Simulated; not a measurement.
# Ba2O6Ce2, PBE +U: a self-consistent calculation at fixed positions

Program: an electronic-structure code (development build), plane waves with its own PAW datasets. The cell matches entry 1521063 of the Crystallography Open Database, at 0.989 times its volume per atom.

## Input

Lengths are in Å, energies in eV and positions fractional. Keys for the starting density, mixing and convergence are left out.

```yaml
crystal:
  lattice:
    - [6.22779567, 0.0, 0.0]
    - [3.1035371, 5.39939543, 0.0]
    - [3.1035371, 1.79580362, 5.09201047]
  atoms:
    - { symbol: Ba, position: [0.25, 0.25, 0.25] }
    - { symbol: Ba, position: [0.75, 0.75, 0.75] }
    - { symbol: O, position: [0.79914, 0.70086, 0.25] }
    - { symbol: O, position: [0.25, 0.79914, 0.70086] }
    - { symbol: O, position: [0.70086, 0.25, 0.79914] }
    - { symbol: O, position: [0.20086, 0.29914, 0.75] }
    - { symbol: O, position: [0.75, 0.20086, 0.29914] }
    - { symbol: O, position: [0.29914, 0.75, 0.20086] }
    - { symbol: Ce, position: [0.0, 0.0, 0.0] }
    - { symbol: Ce, position: [0.5, 0.5, 0.5] }
kpoints:
  mp_grid: { grid: [4, 4, 4], shift: [0.0, 0.0, 0.0] }
magnetization:
  spin_polarized: true
scf:
  occupations: { method: gaussian, width: 0.1893 }
hamiltonian:
  pseudopotentials: { kind: paw }
  xc: pbe
  hubbard:
    projectors: all-electron-ortho-atomic
    sites: [{ species: Ce, l: f, u_eff: 2.37 }]
basis:
  ecutwfc: 420
```

## Result

- Free energy: -28469.4435 eV per cell, -2846.9443 eV per atom (its zero depends on the PAW datasets)
- Energy extrapolated to zero smearing: -28469.4435 eV per cell
- Valence electrons: 80
- k-points at the start of the run: 13
- Spin: collinear, with every site's spin moment under 0.01 μB

Electrons near each atom are the smooth valence density's integral over a sphere (radii in Å: Ba 1.40, O 0.95, Ce 1.40). The spheres may overlap, only waves up to 11 Å⁻¹ are summed, and the values aren't ionic charges.

| Atom | Electrons |
|---|---|
| Ba 1 | 7.34 |
| Ba 2 | 7.34 |
| O 3 | 5.67 |
| O 4 | 5.67 |
| O 5 | 5.67 |
| O 6 | 5.67 |
| O 7 | 5.67 |
| O 8 | 5.67 |
| Ce 9 | 9.63 |
| Ce 10 | 9.63 |

Long-wave Fourier components of the smooth valence density, as its integral over the cell times exp(-iG·r), in electrons:

| h k l | d, Å | Re | Im |
|---|---|---|---|
| 1 1 0 | 4.407 | 13.0 | 0.00 |
| 0 1 1 | 4.407 | 13.0 | 0.00 |
| 1 0 1 | 4.407 | 13.0 | 0.00 |
| 1 -1 0 | 3.119 | 6.84 | 0.00 |
| 0 1 -1 | 3.119 | 6.84 | 0.00 |
| 1 0 -1 | 3.119 | 6.84 | 0.00 |
| 1 1 2 | 3.114 | 8.55 | 0.00 |
| 1 2 1 | 3.114 | 8.55 | 0.00 |
| 2 1 1 | 3.114 | 8.55 | 0.00 |
| 0 2 1 | 2.658 | -9.93 | 0.00 |
| 1 2 0 | 2.658 | 9.93 | 0.00 |
| 2 0 1 | 2.658 | 9.93 | 0.00 |
| 2 1 0 | 2.658 | -9.93 | 0.00 |
| 0 1 2 | 2.658 | 9.93 | 0.00 |

This state isn't known to be the ground state. An open f shell has many self-consistent states, and a run often ends in a higher one.
